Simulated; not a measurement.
# TlBiSe2, r2SCANh: a self-consistent calculation at fixed positions

Program: an electronic-structure code (development build), plane waves with its own PAW datasets. The cell is a known structure type with other elements put in, at an estimated volume. It was generated, and needn't be a real material.

## Input

Lengths are in Å, energies in eV and positions fractional. Keys for the starting density, mixing and convergence are left out.

```yaml
crystal:
  lattice:
    - [2.102525, 3.641675, 0.0]
    - [-2.102525, 3.641675, 0.0]
    - [0.0, -2.427783, 7.470001]
  atoms:
    - { symbol: Tl, position: [0.5, 0.5, 0.5] }
    - { symbol: Bi, position: [0.0, 0.0, 0.0] }
    - { symbol: Se, position: [0.2624, 0.2624, 0.7872] }
    - { symbol: Se, position: [0.7376, 0.7376, 0.2128] }
kpoints:
  mp_grid: { grid: [3, 3, 2], shift: [0, 0, 0] }
magnetization:
  spin_polarized: false
scf:
  occupations: { method: fermi_dirac }
hamiltonian:
  pseudopotentials: { kind: paw }
  xc: r2scanh
basis:
  ecutwfc: 500
```

## Result

The hybrid ran on the mesh above. Its free energy and density were then corrected to a 5×5×3 mesh, by adding the change that an r2SCAN run showed between the two meshes.

- Free energy: -34825.1617 eV per cell, -8706.2904 eV per atom (its zero depends on the PAW datasets)
- Valence electrons: 60
- k-points at the start of the run: 8
- Spin: not polarised

Electrons near each atom are the smooth valence density's integral over a sphere (radii in Å: Tl 1.40, Bi 1.40, Se 1.40). The spheres may overlap, only waves up to 11 Å⁻¹ are summed, and the values aren't ionic charges.

| Atom | Electrons |
|---|---|
| Tl 1 | 11.15 |
| Bi 2 | 12.64 |
| Se 3 | 15.04 |
| Se 4 | 15.04 |

Long-wave Fourier components of the smooth valence density, as its integral over the cell times exp(-iG·r), in electrons:

| h k l | d, Å | Re | Im |
|---|---|---|---|
| 0 0 1 | 7.470 | 8.60 | 0.00 |
| 0 0 2 | 3.735 | -4.12 | 0.00 |
| 0 1 0 | 3.595 | -0.83 | 0.00 |
| 1 0 0 | 3.595 | -0.83 | 0.00 |
| 1 1 -1 | 3.595 | -0.83 | 0.00 |
| 0 1 -1 | 3.463 | -6.59 | 0.00 |
| 1 0 -1 | 3.463 | -6.59 | 0.00 |
| 1 1 0 | 3.463 | -6.59 | 0.00 |
| 0 1 1 | 3.053 | 36.1 | 0.00 |
| 1 0 1 | 3.053 | 36.1 | 0.00 |
| 1 1 -2 | 3.053 | 36.1 | 0.00 |
| 0 1 -2 | 2.826 | -7.10 | 0.00 |
| 1 0 -2 | 2.826 | -7.10 | 0.00 |
| 1 1 1 | 2.826 | -7.10 | 0.00 |

This state isn't known to be the ground state.
